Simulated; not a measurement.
# Rb2Cl6Co2, PBE: a self-consistent calculation at fixed positions

Program: an electronic-structure code (development build), plane waves with its own PAW datasets. The cell is a known structure type with other elements put in, then strained and with its atoms displaced. It was generated, and needn't be a real material.

## Input

Lengths are in Å, energies in eV and positions fractional. Keys for the starting density, mixing and convergence are left out.

```yaml
crystal:
  lattice:
    - [6.818218, -0.015729, -0.008678]
    - [-3.42273, 5.957683, 0.015117]
    - [-0.007369, 0.010568, 5.857714]
  atoms:
    - { symbol: Rb, position: [0.366532, 0.675147, 0.724985] }
    - { symbol: Rb, position: [0.678053, 0.319538, 0.269257] }
    - { symbol: Cl, position: [0.133263, 0.845613, 0.24542] }
    - { symbol: Cl, position: [0.337008, 0.145145, 0.791886] }
    - { symbol: Cl, position: [0.130103, 0.288336, 0.242367] }
    - { symbol: Cl, position: [0.871405, 0.144047, 0.744176] }
    - { symbol: Cl, position: [0.660103, 0.829862, 0.256678] }
    - { symbol: Cl, position: [0.866755, 0.689584, 0.77761] }
    - { symbol: Co, position: [0.979062, 0.979198, 0.013681] }
    - { symbol: Co, position: [0.996423, 0.007591, 0.511532] }
kpoints:
  mp_grid: { grid: [3, 3, 3], shift: [0.5, 0.0, 0.0] }
magnetization:
  spin_polarized: false
scf:
  occupations: { method: fermi_dirac }
  lower_state_search: "off"
hamiltonian:
  pseudopotentials: { kind: paw }
  xc: pbe
basis:
  ecutwfc: 420
```

## Result

- Free energy: -23273.9424 eV per cell, -2327.3942 eV per atom (its zero depends on the PAW datasets)
- Energy extrapolated to zero smearing: -23273.7943 eV per cell
- Valence electrons: 94
- k-points at the start of the run: 14
- Spin: not polarised

Electrons near each atom are the smooth valence density's integral over a sphere (radii in Å: Rb 1.40, Cl 1.28, Co 1.39). The spheres may overlap, only waves up to 11 Å⁻¹ are summed, and the values aren't ionic charges.

| Atom | Electrons |
|---|---|
| Rb 1 | 7.44 |
| Rb 2 | 7.46 |
| Cl 3 | 6.31 |
| Cl 4 | 6.21 |
| Cl 5 | 6.29 |
| Cl 6 | 6.41 |
| Cl 7 | 6.25 |
| Cl 8 | 6.28 |
| Co 9 | 16.95 |
| Co 10 | 16.78 |

Long-wave Fourier components of the smooth valence density, as the integral over the cell of the density times exp(-iG·r), in electrons:

| h k l | d, Å | Re | Im |
|---|---|---|---|
| 0 1 0 | 5.950 | 34.5 | 1.67 |
| 1 -1 0 | 5.928 | 32.6 | 1.56 |
| 1 0 0 | 5.904 | 32.7 | 3.36 |
| 0 0 1 | 5.858 | 0.58 | -0.51 |
| 0 1 1 | 4.182 | -2.46 | 1.82 |
| 1 -1 -1 | 4.175 | 3.78 | -4.20 |
| 0 1 -1 | 4.167 | 4.12 | 2.14 |
| 1 0 -1 | 4.159 | -2.51 | 1.90 |
| 1 -1 1 | 4.158 | -0.55 | -2.94 |
| 1 0 1 | 4.157 | 4.27 | -0.84 |
| 1 -2 0 | 3.435 | 28.5 | -1.36 |
| 1 1 0 | 3.422 | 28.0 | 0.76 |
| 2 -1 0 | 3.409 | 28.3 | 0.74 |
| 0 2 0 | 2.975 | 9.04 | 0.49 |

This state isn't known to be the ground state. Spin polarisation was switched off, and a magnetic state may lie much lower.
